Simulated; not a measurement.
# V2Pt4H2, a composed functional: a self-consistent calculation at fixed positions

Program: an electronic-structure code (development build), plane waves with its own PAW datasets. The cell is a known structure type with other elements put in, at an estimated volume. It was generated, and needn't be a real material.

## Input

Lengths are in Å, energies in eV and positions fractional. Keys for the starting density, mixing and convergence are left out.

```yaml
crystal:
  lattice:
    - [1.657889, 2.871545, 0.0]
    - [-1.657889, 2.871545, 0.0]
    - [0.0, 0.0, 10.226068]
  atoms:
    - { symbol: V, position: [0.0, 0.0, 0.0] }
    - { symbol: V, position: [0.0, 0.0, 0.5] }
    - { symbol: Pt, position: [0.33333, 0.33334, 0.1077] }
    - { symbol: Pt, position: [0.66666, 0.66667, 0.6077] }
    - { symbol: Pt, position: [0.33333, 0.33334, 0.3923] }
    - { symbol: Pt, position: [0.66667, 0.66667, 0.8923] }
    - { symbol: H, position: [0.33333, 0.33334, 0.25] }
    - { symbol: H, position: [0.66666, 0.66667, 0.75] }
kpoints:
  mp_grid: { grid: [6, 6, 2], shift: [0.0, 0.0, 0.0] }
magnetization:
  spin_polarized: false
scf:
  occupations: { method: methfessel_paxton, width: 0.0321 }
  lower_state_search: "off"
hamiltonian:
  pseudopotentials: { kind: paw }
  xc: { exchange: slater, correlation: pbe }
basis:
  ecutwfc: 420
```

## Result

- Free energy: -54309.8838 eV per cell, -6788.7355 eV per atom (its zero depends on the PAW datasets)
- Energy extrapolated to zero smearing: -54309.8828 eV per cell
- Valence electrons: 100
- k-points at the start of the run: 14
- Spin: not polarised

Electrons near each atom are the smooth valence density's integral over a sphere (radii in Å: V 1.40, Pt 1.40, H 0.66). The spheres may overlap, only waves up to 11 Å⁻¹ are summed, and the values aren't ionic charges.

| Atom | Electrons |
|---|---|
| V 1 | 14.51 |
| V 2 | 14.51 |
| Pt 3 | 17.77 |
| Pt 4 | 17.77 |
| Pt 5 | 17.77 |
| Pt 6 | 17.77 |
| H 7 | 1.06 |
| H 8 | 1.06 |

Long-wave Fourier components of the smooth valence density, as its integral over the cell times exp(-iG·r), in electrons:

| h k l | d, Å | Re | Im |
|---|---|---|---|
| 0 0 2 | 5.113 | 33.1 | 0.00 |
| 0 1 0 | 2.872 | -5.08 | 0.00 |
| 1 0 0 | 2.872 | -5.08 | 0.00 |
| 1 1 0 | 2.872 | -5.08 | 0.00 |
| 1 0 1 | 2.765 | -22.6 | 0.00 |
| 1 0 -1 | 2.765 | 22.6 | 0.00 |
| 0 1 1 | 2.765 | -22.6 | 0.00 |
| 0 1 -1 | 2.765 | 22.6 | 0.00 |
| 1 1 1 | 2.765 | 22.6 | 0.00 |
| 1 1 -1 | 2.765 | -22.6 | 0.00 |
| 0 0 4 | 2.557 | -17.1 | 0.00 |
| 0 1 2 | 2.504 | 11.0 | 0.00 |
| 0 1 -2 | 2.504 | 11.0 | 0.00 |
| 1 0 2 | 2.504 | 11.0 | 0.00 |

This state isn't known to be the ground state.
